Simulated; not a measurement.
# S6As2Tl2, PBE: a self-consistent calculation at fixed positions

Program: an electronic-structure code (development build), plane waves with its own PAW datasets. The cell is a known structure type with other elements put in, then strained and with its atoms displaced. It was generated, and needn't be a real material.

## Input

Lengths are in Å, energies in eV and positions fractional. Keys for the starting density, mixing and convergence are left out.

```yaml
crystal:
  lattice:
    - [0.002122, 6.843271, 0.001997]
    - [3.912638, -3.419108, 4.433273]
    - [3.873211, 3.42155, -4.396731]
  atoms:
    - { symbol: S, position: [0.451614, 0.335056, 0.346555] }
    - { symbol: S, position: [0.481878, 0.725192, 0.742462] }
    - { symbol: As, position: [0.331716, 0.310152, 0.66919] }
    - { symbol: As, position: [0.676423, 0.638916, 0.320997] }
    - { symbol: Tl, position: [0.028051, 0.737956, 0.741467] }
    - { symbol: Tl, position: [0.991871, 0.239551, 0.291088] }
    - { symbol: S, position: [0.456915, 0.195841, 0.767329] }
    - { symbol: S, position: [0.948903, 0.17631, 0.749909] }
    - { symbol: S, position: [0.568732, 0.815397, 0.244496] }
    - { symbol: S, position: [0.02949, 0.800842, 0.262719] }
kpoints:
  mp_grid: { grid: [4, 3, 3], shift: [0.0, 0.5, 0.5] }
magnetization:
  spin_polarized: false
scf:
  occupations: { method: fermi_dirac }
  lower_state_search: "off"
hamiltonian:
  pseudopotentials: { kind: paw }
  xc: pbe
basis:
  ecutwfc: 420
```

## Result

- Free energy: -38008.4223 eV per cell, -3800.8422 eV per atom (its zero depends on the PAW datasets)
- Energy extrapolated to zero smearing: -38008.4217 eV per cell
- Valence electrons: 92
- k-points at the start of the run: 19
- Spin: not polarised

Electrons near each atom are the smooth valence density's integral over a sphere (radii in Å: S 1.32, As 1.40, Tl 1.40). The spheres may overlap, only waves up to 11 Å⁻¹ are summed, and the values aren't ionic charges.

| Atom | Electrons |
|---|---|
| S 1 | 6.24 |
| S 2 | 5.23 |
| As 3 | 15.42 |
| As 4 | 15.50 |
| Tl 5 | 11.15 |
| Tl 6 | 11.18 |
| S 7 | 5.82 |
| S 8 | 5.35 |
| S 9 | 5.53 |
| S 10 | 5.54 |

Long-wave Fourier components of the smooth valence density, as its integral over the cell times exp(-iG·r), in electrons:

| h k l | d, Å | Re | Im |
|---|---|---|---|
| 0 1 0 | 5.868 | -9.36 | -1.17 |
| 0 0 1 | 5.813 | -17.9 | 0.92 |
| 1 0 0 | 5.411 | -0.13 | -1.55 |
| 1 -1 1 | 5.408 | -1.77 | -4.23 |
| 1 0 1 | 5.141 | 26.5 | -0.28 |
| 1 -1 0 | 5.138 | 27.1 | -2.57 |
| 0 1 -1 | 4.416 | -1.30 | 1.45 |
| 0 1 1 | 3.893 | 14.0 | 7.10 |
| 2 -1 1 | 3.422 | 29.1 | -5.62 |
| 1 1 0 | 3.361 | -8.09 | -0.36 |
| 1 -2 1 | 3.359 | -6.78 | 4.09 |
| 1 0 -1 | 3.340 | -15.2 | 1.99 |
| 1 -1 2 | 3.339 | -12.2 | 2.17 |
| 1 1 1 | 3.169 | -20.4 | -0.50 |

This state isn't known to be the ground state.
